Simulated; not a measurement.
# Cs2Er2Ni2Te6, LDA: a self-consistent calculation at fixed positions

Program: an electronic-structure code (development build), plane waves with its own PAW datasets. The cell is a known structure type with other elements put in, at an estimated volume. It was generated, and needn't be a real material.

## Input

Lengths are in Å, energies in eV and positions fractional. Keys for the starting density, mixing and convergence are left out.

```yaml
crystal:
  lattice:
    - [4.37694349, 0.0, 0.0]
    - [2.18847175, -8.28329653, 0.0]
    - [0.0, 0.0, -11.59516793]
  atoms:
    - { symbol: Cs, position: [0.7438, 0.5124, 0.75] }
    - { symbol: Cs, position: [0.2562, 0.4876, 0.25] }
    - { symbol: Er, position: [0.0, 0.0, 0.0] }
    - { symbol: Er, position: [0.0, 0.0, 0.5] }
    - { symbol: Ni, position: [0.46004, 0.07992, 0.75] }
    - { symbol: Ni, position: [0.53996, 0.92008, 0.25] }
    - { symbol: Te, position: [0.37618, 0.24764, 0.94159] }
    - { symbol: Te, position: [0.62382, 0.75236, 0.44159] }
    - { symbol: Te, position: [0.62382, 0.75236, 0.05841] }
    - { symbol: Te, position: [0.37618, 0.24764, 0.55841] }
    - { symbol: Te, position: [0.05888, 0.88224, 0.75] }
    - { symbol: Te, position: [0.94112, 0.11776, 0.25] }
kpoints:
  mp_grid: { grid: [4, 2, 2], shift: [0.5, 0.0, 0.5] }
magnetization:
  spin_polarized: false
scf:
  occupations: { method: fermi_dirac, width: 0.0436 }
  lower_state_search: "off"
hamiltonian:
  pseudopotentials: { kind: paw }
  xc: lda
basis:
  ecutwfc: 420
```

## Result

- Free energy: -87252.0690 eV per cell, -7271.0057 eV per atom (its zero depends on the PAW datasets)
- Energy extrapolated to zero smearing: -87251.8896 eV per cell
- Valence electrons: 194
- k-points at the start of the run: 4
- Spin: not polarised

Electrons near each atom are the smooth valence density's integral over a sphere (radii in Å: Cs 1.40, Er 1.40, Ni 1.38, Te 1.40). The spheres may overlap, only waves up to 11 Å⁻¹ are summed, and the values aren't ionic charges.

| Atom | Electrons |
|---|---|
| Cs 1 | 6.67 |
| Cs 2 | 6.67 |
| Er 3 | 19.98 |
| Er 4 | 19.98 |
| Ni 5 | 17.34 |
| Ni 6 | 17.34 |
| Te 7 | 14.14 |
| Te 8 | 14.14 |
| Te 9 | 14.14 |
| Te 10 | 14.14 |
| Te 11 | 14.12 |
| Te 12 | 14.12 |

Long-wave Fourier components of the smooth valence density, as its integral over the cell times exp(-iG·r), in electrons:

| h k l | d, Å | Re | Im |
|---|---|---|---|
| 0 1 0 | 8.283 | 78.8 | 0.00 |
| 0 1 1 | 6.740 | 16.5 | 0.00 |
| 0 1 -1 | 6.740 | -16.5 | 0.00 |
| 0 0 2 | 5.798 | 5.80 | 0.00 |
| 0 1 2 | 4.750 | 1.18 | 0.00 |
| 0 1 -2 | 4.750 | 1.18 | 0.00 |
| 1 0 0 | 4.232 | -7.49 | 0.00 |
| 1 1 0 | 4.232 | -7.49 | 0.00 |
| 0 2 0 | 4.142 | 15.1 | 0.00 |
| 1 0 1 | 3.975 | 18.3 | 0.00 |
| 1 0 -1 | 3.975 | -18.3 | 0.00 |
| 1 1 1 | 3.975 | -18.3 | 0.00 |
| 1 1 -1 | 3.975 | 18.3 | 0.00 |
| 0 2 1 | 3.900 | 4.52 | 0.00 |

This state isn't known to be the ground state.
